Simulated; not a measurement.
# FeO3Y, r2SCAN +U: a self-consistent calculation at fixed positions

Program: an electronic-structure code (development build), plane waves with its own PAW datasets. The cell is a known structure type with other elements put in, at an estimated volume. It was generated, and needn't be a real material.

## Input

Lengths are in Å, energies in eV and positions fractional. Keys for the starting density, mixing and convergence are left out.

```yaml
crystal:
  lattice:
    - [3.97343444, 0.0, 0.0]
    - [0.0, 3.97343444, 0.0]
    - [0.0, 0.0, 3.97343444]
  atoms:
    - { symbol: Fe, position: [0.0, 0.0, 0.0], spin: 5.0 }
    - { symbol: O, position: [0.5, 0.0, 0.0] }
    - { symbol: O, position: [0.0, 0.5, 0.0] }
    - { symbol: O, position: [0.0, 0.0, 0.5] }
    - { symbol: "Y", position: [0.5, 0.5, 0.5] }
kpoints:
  mp_grid: { grid: [5, 5, 5], shift: [0.0, 0.0, 0.0] }
magnetization:
  spin_polarized: true
scf:
  occupations: { method: fermi_dirac }
hamiltonian:
  pseudopotentials: { kind: paw }
  xc: r2scan
  hubbard:
    projectors: all-electron-ortho-atomic
    sites: [{ species: Fe, l: d, u_eff: 6.03 }]
basis:
  ecutwfc: 500
```

## Result

- Free energy: -10053.4352 eV per cell, -2010.6870 eV per atom (its zero depends on the PAW datasets)
- Energy extrapolated to zero smearing: -10053.4352 eV per cell
- Valence electrons: 45
- k-points at the start of the run: 10
- Spin: collinear
- Total spin moment of the cell: about 5.0 μB

Electrons near each atom are the smooth valence density's integral over a sphere (radii in Å: Fe 1.40, O 0.95, Y 1.40). The spheres may overlap, only waves up to 11 Å⁻¹ are summed, and the values aren't ionic charges. The spin moments are the program's own, from other spheres that don't overlap.

| Atom | Electrons | Spin moment, μB |
|---|---|---|
| Fe 1 | 15.93 | 4.14 |
| O 2 | 5.73 | 0.17 |
| O 3 | 5.73 | 0.17 |
| O 4 | 5.73 | 0.17 |
| Y 5 | 8.45 | -0.01 |

Eigenvalues of the Hubbard occupation matrices (spin up; spin down):

- Fe 1 3d: 0.99 0.99 1.00 1.00 1.00; 0.07 0.07 0.07 0.21 0.21

Long-wave Fourier components of the smooth valence density, as the integral over the cell of the density times exp(-iG·r), in electrons:

| h k l | d, Å | Re | Im |
|---|---|---|---|
| 0 0 1 | 3.973 | 11.2 | 0.00 |
| 0 1 0 | 3.973 | 11.2 | 0.00 |
| 1 0 0 | 3.973 | 11.2 | 0.00 |
| 0 1 1 | 2.810 | 11.1 | 0.00 |
| 0 1 -1 | 2.810 | 11.1 | 0.00 |
| 1 0 1 | 2.810 | 11.1 | 0.00 |
| 1 0 -1 | 2.810 | 11.1 | 0.00 |
| 1 1 0 | 2.810 | 11.1 | 0.00 |
| 1 -1 0 | 2.810 | 11.1 | 0.00 |
| 1 1 1 | 2.294 | -5.18 | 0.00 |
| 1 1 -1 | 2.294 | -5.18 | 0.00 |
| 1 -1 1 | 2.294 | -5.18 | 0.00 |
| 1 -1 -1 | 2.294 | -5.18 | 0.00 |
| 0 0 2 | 1.987 | 20.1 | 0.00 |

This state isn't known to be the ground state.
